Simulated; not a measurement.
# KTl, PBE: a self-consistent calculation at fixed positions

Program: an electronic-structure code (development build), plane waves with its own PAW datasets. The cell is a known structure type with other elements put in, at an estimated volume. It was generated, and needn't be a real material.

## Input

Lengths are in Å, energies in eV and positions fractional. Keys for the starting density, mixing and convergence are left out.

```yaml
crystal:
  lattice:
    - [0.0, 3.301164, 3.301164]
    - [3.301164, 0.0, 3.301164]
    - [3.301164, 3.301164, 0.0]
  atoms:
    - { symbol: K, position: [0.0, 0.0, 0.0] }
    - { symbol: Tl, position: [0.5, 0.5, 0.5] }
kpoints:
  mp_grid: { grid: [5, 5, 5], shift: [0.0, 0.0, 0.0] }
magnetization:
  spin_polarized: false
scf:
  occupations: { method: fermi_dirac }
  lower_state_search: "off"
hamiltonian:
  pseudopotentials: { kind: paw }
  xc: pbe
basis:
  ecutwfc: 420
```

## Result

- Free energy: -12981.4223 eV per cell, -6490.7112 eV per atom (its zero depends on the PAW datasets)
- Energy extrapolated to zero smearing: -12981.3991 eV per cell
- Valence electrons: 22
- k-points at the start of the run: 10
- Spin: not polarised

Electrons near each atom are the smooth valence density's integral over a sphere (radii in Å: K 1.40, Tl 1.40). The spheres may overlap, only waves up to 11 Å⁻¹ are summed, and the values aren't ionic charges.

| Atom | Electrons |
|---|---|
| K 1 | 7.90 |
| Tl 2 | 11.26 |

Long-wave Fourier components of the smooth valence density, as the integral over the cell of the density times exp(-iG·r), in electrons:

| h k l | d, Å | Re | Im |
|---|---|---|---|
| 0 0 1 | 3.812 | -2.53 | 0.00 |
| 0 1 0 | 3.812 | -2.53 | 0.00 |
| 1 0 0 | 3.812 | -2.53 | 0.00 |
| 1 1 1 | 3.812 | -2.53 | 0.00 |
| 0 1 1 | 3.301 | 13.0 | 0.00 |
| 1 0 1 | 3.301 | 13.0 | 0.00 |
| 1 1 0 | 3.301 | 13.0 | 0.00 |
| 1 2 1 | 2.334 | 8.79 | 0.00 |
| 2 1 1 | 2.334 | 8.79 | 0.00 |
| 0 1 -1 | 2.334 | 8.79 | 0.00 |
| 1 0 -1 | 2.334 | 8.79 | 0.00 |
| 1 1 2 | 2.334 | 8.79 | 0.00 |
| 1 -1 0 | 2.334 | 8.79 | 0.00 |
| 0 1 2 | 1.991 | -0.83 | 0.00 |

This state isn't known to be the ground state.
